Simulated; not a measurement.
# OsZnBa2O6, PBE +U: a self-consistent calculation at fixed positions

Program: an electronic-structure code (development build), plane waves with its own PAW datasets. The cell is a known structure type with other elements put in, at an estimated volume. It was generated, and needn't be a real material.

## Input

Lengths are in Å, energies in eV and positions fractional. Keys for the starting density, mixing and convergence are left out.

```yaml
crystal:
  lattice:
    - [0.0, 4.05890555, 4.05890555]
    - [4.05890555, 0.0, 4.05890555]
    - [4.05890555, 4.05890555, 0.0]
  atoms:
    - { symbol: Os, position: [0.0, 0.0, 0.0], spin: 2.0 }
    - { symbol: Zn, position: [0.5, 0.5, 0.5] }
    - { symbol: Ba, position: [0.25, 0.25, 0.25] }
    - { symbol: Ba, position: [0.75, 0.75, 0.75] }
    - { symbol: O, position: [0.761154143, 0.238845857, 0.238845857] }
    - { symbol: O, position: [0.238845857, 0.761154143, 0.761154143] }
    - { symbol: O, position: [0.238845857, 0.761154143, 0.238845857] }
    - { symbol: O, position: [0.761154143, 0.238845857, 0.761154143] }
    - { symbol: O, position: [0.238845857, 0.238845857, 0.761154143] }
    - { symbol: O, position: [0.761154143, 0.761154143, 0.238845857] }
kpoints:
  mp_grid: { grid: [4, 4, 4], shift: [0.0, 0.0, 0.0] }
magnetization:
  spin_polarized: true
scf:
  occupations: { method: fermi_dirac, width: 0.0117 }
hamiltonian:
  pseudopotentials: { kind: paw }
  xc: pbe
  hubbard:
    sites: [{ species: Os, l: d, u_eff: 3.65 }]
    projectors: all-electron-ortho-atomic
basis:
  ecutwfc: 420
```

## Result

- Free energy: -30007.6850 eV per cell, -3000.7685 eV per atom (its zero depends on the PAW datasets)
- Energy extrapolated to zero smearing: -30007.6827 eV per cell
- Valence electrons: 84
- k-points at the start of the run: 8
- Spin: collinear
- Total spin moment of the cell: about 2.0 μB

Electrons near each atom are the smooth valence density's integral over a sphere (radii in Å: Os 1.40, Zn 1.40, Ba 1.40, O 0.95). The spheres may overlap, only waves up to 11 Å⁻¹ are summed, and the values aren't ionic charges. The spin moments are the program's own, from other spheres that don't overlap.

| Atom | Electrons | Spin moment, μB |
|---|---|---|
| Os 1 | 15.69 | 0.97 |
| Zn 2 | 11.41 | 0.01 |
| Ba 3 | 7.42 | 0.01 |
| Ba 4 | 7.42 | 0.01 |
| O 5 | 5.70 | 0.05 |
| O 6 | 5.70 | 0.05 |
| O 7 | 5.70 | 0.05 |
| O 8 | 5.70 | 0.05 |
| O 9 | 5.70 | 0.05 |
| O 10 | 5.70 | 0.05 |

Eigenvalues of the Hubbard occupation matrices (spin up; spin down):

- Os 1 5d: 0.48 0.48 0.88 0.88 0.88; 0.42 0.42 0.42 0.44 0.44

Long-wave Fourier components of the smooth valence density, as its integral over the cell times exp(-iG·r), in electrons:

| h k l | d, Å | Re | Im |
|---|---|---|---|
| 0 0 1 | 4.687 | 4.36 | 0.00 |
| 0 1 0 | 4.687 | 4.36 | 0.00 |
| 1 0 0 | 4.687 | 4.36 | 0.00 |
| 1 1 1 | 4.687 | 4.36 | 0.00 |
| 0 1 1 | 4.059 | 20.5 | 0.00 |
| 1 0 1 | 4.059 | 20.5 | 0.00 |
| 1 1 0 | 4.059 | 20.5 | 0.00 |
| 0 1 -1 | 2.870 | 14.3 | 0.00 |
| 1 0 -1 | 2.870 | 14.3 | 0.00 |
| 1 1 2 | 2.870 | 14.3 | 0.00 |
| 1 2 1 | 2.870 | 14.3 | 0.00 |
| 1 -1 0 | 2.870 | 14.3 | 0.00 |
| 2 1 1 | 2.870 | 14.3 | 0.00 |
| 0 1 2 | 2.448 | -1.01 | 0.00 |

A later search on this cell and these settings reached a state 1.2 meV per atom lower, so the state above isn't the ground state.
